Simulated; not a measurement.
# Cd3K3Ge3, a composed functional: a self-consistent calculation at fixed positions

Program: an electronic-structure code (development build), plane waves with its own PAW datasets. The cell is a known structure type with other elements put in, at an estimated volume. It was generated, and needn't be a real material.

## Input

Lengths are in Å, energies in eV and positions fractional. Keys for the starting density, mixing and convergence are left out.

```yaml
crystal:
  lattice:
    - [7.784018, 0.0, 0.0]
    - [-3.892009, 6.741162, 0.0]
    - [0.0, 0.0, 4.321677]
  atoms:
    - { symbol: Cd, position: [0.582, 0.0, 0.5] }
    - { symbol: Cd, position: [0.418, 0.418, 0.5] }
    - { symbol: Cd, position: [0.0, 0.582, 0.5] }
    - { symbol: K, position: [0.252, 0.0, 0.0] }
    - { symbol: K, position: [0.748, 0.748, 0.0] }
    - { symbol: K, position: [0.0, 0.252, 0.0] }
    - { symbol: Ge, position: [0.3333, 0.6667, 0.0] }
    - { symbol: Ge, position: [0.6667, 0.3333, 0.0] }
    - { symbol: Ge, position: [0.0, 0.0, 0.5] }
kpoints:
  mp_grid: { grid: [3, 3, 4], shift: [0.0, 0.0, 0.0] }
magnetization:
  spin_polarized: false
scf:
  occupations: { method: fermi_dirac }
  lower_state_search: "off"
hamiltonian:
  pseudopotentials: { kind: paw }
  xc: { exchange: pbe, correlation: none }
basis:
  ecutwfc: 420
```

## Result

- Free energy: -41858.5962 eV per cell, -4650.9551 eV per atom (its zero depends on the PAW datasets)
- Energy extrapolated to zero smearing: -41858.4665 eV per cell
- Valence electrons: 129
- k-points at the start of the run: 12
- Spin: not polarised

Electrons near each atom are the smooth valence density's integral over a sphere (radii in Å: Cd 1.40, K 1.40, Ge 1.40). The spheres may overlap, only waves up to 11 Å⁻¹ are summed, and the values aren't ionic charges.

| Atom | Electrons |
|---|---|
| Cd 1 | 18.65 |
| Cd 2 | 18.65 |
| Cd 3 | 18.65 |
| K 4 | 7.99 |
| K 5 | 7.99 |
| K 6 | 7.99 |
| Ge 7 | 12.69 |
| Ge 8 | 12.69 |
| Ge 9 | 12.90 |

Long-wave Fourier components of the smooth valence density, as its integral over the cell times exp(-iG·r), in electrons:

| h k l | d, Å | Re | Im |
|---|---|---|---|
| 0 1 0 | 6.741 | -5.89 | 0.00 |
| 1 0 0 | 6.741 | -5.89 | 0.00 |
| 1 -1 0 | 6.741 | -5.90 | 0.00 |
| 0 0 1 | 4.322 | -17.8 | 0.00 |
| 1 1 0 | 3.892 | 7.75 | 16.3 |
| 1 -2 0 | 3.892 | 7.75 | 16.3 |
| 2 -1 0 | 3.892 | 7.75 | -16.3 |
| 0 1 1 | 3.638 | -4.60 | 0.00 |
| 0 1 -1 | 3.638 | -4.60 | 0.00 |
| 1 0 1 | 3.638 | -4.60 | 0.00 |
| 1 0 -1 | 3.638 | -4.60 | 0.00 |
| 1 -1 1 | 3.638 | -4.61 | 0.00 |
| 1 -1 -1 | 3.638 | -4.61 | 0.00 |
| 0 2 0 | 3.371 | 23.9 | 0.00 |

This state isn't known to be the ground state.
